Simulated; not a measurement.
# Pd5ZnSe, HSE06: a self-consistent calculation at fixed positions

Program: an electronic-structure code (development build), plane waves with its own PAW datasets. The cell is strained, with displaced atoms. It was generated, and needn't be a real material.

## Input

Lengths are in Å, energies in eV and positions fractional. Keys for the starting density, mixing and convergence are left out.

```yaml
crystal:
  lattice:
    - [3.925877, -0.041686, -0.015349]
    - [-0.041686, 3.931526, 0.06805]
    - [-0.026959, 0.11952, 7.191746]
  atoms:
    - { symbol: Pd, position: [0.551841, 0.995713, 0.761389] }
    - { symbol: Pd, position: [0.991486, 0.543529, 0.667477] }
    - { symbol: Pd, position: [0.51845, 0.920899, 0.345246] }
    - { symbol: Pd, position: [0.929339, 0.472094, 0.307467] }
    - { symbol: Pd, position: [0.986249, 0.955965, 0.009359] }
    - { symbol: Zn, position: [0.4829, 0.51836, 0.000121] }
    - { symbol: Se, position: [0.051335, 0.009447, 0.516407] }
kpoints:
  mp_grid: { grid: [3, 3, 2], shift: [0, 0, 0] }
magnetization:
  spin_polarized: false
scf:
  occupations: { method: fermi_dirac }
hamiltonian:
  pseudopotentials: { kind: paw }
  xc: hse06
basis:
  ecutwfc: 420
```

## Result

The hybrid ran on the mesh above. Its free energy and density were then corrected to a 5×5×3 mesh, by adding the change that a PBE run showed between the two meshes.

- Free energy: -43666.5840 eV per cell, -6238.0834 eV per atom (its zero depends on the PAW datasets)
- Valence electrons: 118
- k-points at the start of the run: 10
- Spin: not polarised

Electrons near each atom are the smooth valence density's integral over a sphere (radii in Å: Pd 1.40, Zn 1.40, Se 1.40). The spheres may overlap, only waves up to 11 Å⁻¹ are summed, and the values aren't ionic charges.

| Atom | Electrons |
|---|---|
| Pd 1 | 17.52 |
| Pd 2 | 17.77 |
| Pd 3 | 17.60 |
| Pd 4 | 17.56 |
| Pd 5 | 17.34 |
| Zn 6 | 11.18 |
| Se 7 | 16.02 |

Long-wave Fourier components of the smooth valence density, as its integral over the cell times exp(-iG·r), in electrons:

| h k l | d, Å | Re | Im |
|---|---|---|---|
| 0 0 1 | 7.189 | -9.16 | 2.26 |
| 0 1 0 | 3.929 | 15.3 | 12.5 |
| 1 0 0 | 3.925 | 15.5 | 8.96 |
| 0 0 2 | 3.594 | -0.45 | 7.56 |
| 0 1 1 | 3.498 | -3.14 | 6.05 |
| 1 0 -1 | 3.455 | -13.5 | 1.97 |
| 1 0 1 | 3.435 | -9.15 | 0.04 |
| 0 1 -1 | 3.400 | -2.80 | -4.14 |
| 1 -1 0 | 2.807 | -11.8 | 0.68 |
| 1 1 0 | 2.748 | -12.2 | -4.73 |
| 0 1 2 | 2.698 | 10.4 | 9.95 |
| 1 0 -2 | 2.660 | 17.7 | 6.64 |
| 1 0 2 | 2.641 | 8.35 | -27.3 |
| 1 -1 -1 | 2.641 | 19.1 | 3.34 |

This state isn't known to be the ground state.
